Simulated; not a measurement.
# NaFeZr2F10, a composed functional: a self-consistent calculation at fixed positions

Program: an electronic-structure code (development build), plane waves with its own PAW datasets. The cell is a crystal's, with a point defect. It was generated, and needn't be a real material.

## Input

Lengths are in Å, energies in eV and positions fractional. Keys for the starting density, mixing and convergence are left out.

```yaml
crystal:
  lattice:
    - [4.447591, 3.239535, -0.042691]
    - [4.459457, -3.255511, 0.076919]
    - [3.339724, 0.117529, -6.561373]
  atoms:
    - { symbol: Na, position: [0.996962, 0.018836, 0.98675] }
    - { symbol: Fe, position: [0.001343, 0.993113, 0.498999] }
    - { symbol: Zr, position: [0.490748, 0.505897, 0.76184] }
    - { symbol: Zr, position: [0.51148, 0.492072, 0.245236] }
    - { symbol: F, position: [0.502477, 0.49261, 0.509772] }
    - { symbol: F, position: [0.33347, 0.682741, 0.000711] }
    - { symbol: F, position: [0.679929, 0.321853, 0.004664] }
    - { symbol: F, position: [0.245728, 0.250871, 0.34942] }
    - { symbol: F, position: [0.746615, 0.755961, 0.654291] }
    - { symbol: F, position: [0.260834, 0.272135, 0.872948] }
    - { symbol: F, position: [0.216602, 0.800817, 0.689159] }
    - { symbol: F, position: [0.193029, 0.785471, 0.319041] }
    - { symbol: F, position: [0.779249, 0.199722, 0.303966] }
    - { symbol: F, position: [0.802526, 0.20751, 0.70372] }
kpoints:
  mp_grid: { grid: [4, 4, 3], shift: [0.5, 0.0, 0.5] }
magnetization:
  spin_polarized: false
scf:
  occupations: { method: fermi_dirac }
  lower_state_search: "off"
hamiltonian:
  pseudopotentials: { kind: paw }
  xc: { exchange: slater, correlation: pbe }
total_charge: 2
basis:
  ecutwfc: 420
```

## Result

- Free energy: -21781.7672 eV per cell, -1555.8405 eV per atom (its zero depends on the PAW datasets)
- Energy extrapolated to zero smearing: -21781.6296 eV per cell
- Valence electrons: 117
- k-points at the start of the run: 24
- Spin: not polarised

Electrons near each atom are the smooth valence density's integral over a sphere (radii in Å: Na 1.40, Fe 1.40, Zr 1.40, F 0.96). The spheres may overlap, only waves up to 11 Å⁻¹ are summed, and the values aren't ionic charges.

| Atom | Electrons |
|---|---|
| Na 1 | 8.58 |
| Fe 2 | 15.87 |
| Zr 3 | 11.12 |
| Zr 4 | 10.55 |
| F 5 | 6.85 |
| F 6 | 6.71 |
| F 7 | 6.72 |
| F 8 | 6.63 |
| F 9 | 6.65 |
| F 10 | 6.73 |
| F 11 | 6.69 |
| F 12 | 6.69 |
| F 13 | 6.71 |
| F 14 | 6.66 |

Long-wave Fourier components of the smooth valence density, as its integral over the cell times exp(-iG·r), in electrons:

| h k l | d, Å | Re | Im |
|---|---|---|---|
| 0 0 1 | 6.571 | -11.0 | 6.15 |
| 0 1 0 | 5.079 | -1.39 | -7.25 |
| 1 0 0 | 4.980 | -1.75 | -6.06 |
| 1 0 1 | 4.741 | -13.2 | -3.33 |
| 0 1 1 | 4.641 | -15.3 | -6.48 |
| 1 1 1 | 4.388 | -3.02 | -5.00 |
| 1 1 0 | 3.976 | 59.2 | 1.10 |
| 0 1 -1 | 3.594 | -1.90 | -6.24 |
| 1 0 -1 | 3.482 | -3.77 | -2.56 |
| 1 1 2 | 3.392 | 7.41 | -5.41 |
| 0 0 2 | 3.285 | 2.05 | 7.48 |
| 1 -1 0 | 3.246 | 27.1 | 0.87 |
| 1 0 2 | 3.244 | 31.7 | 0.53 |
| 0 1 2 | 3.156 | 30.8 | 1.36 |

This state isn't known to be the ground state.
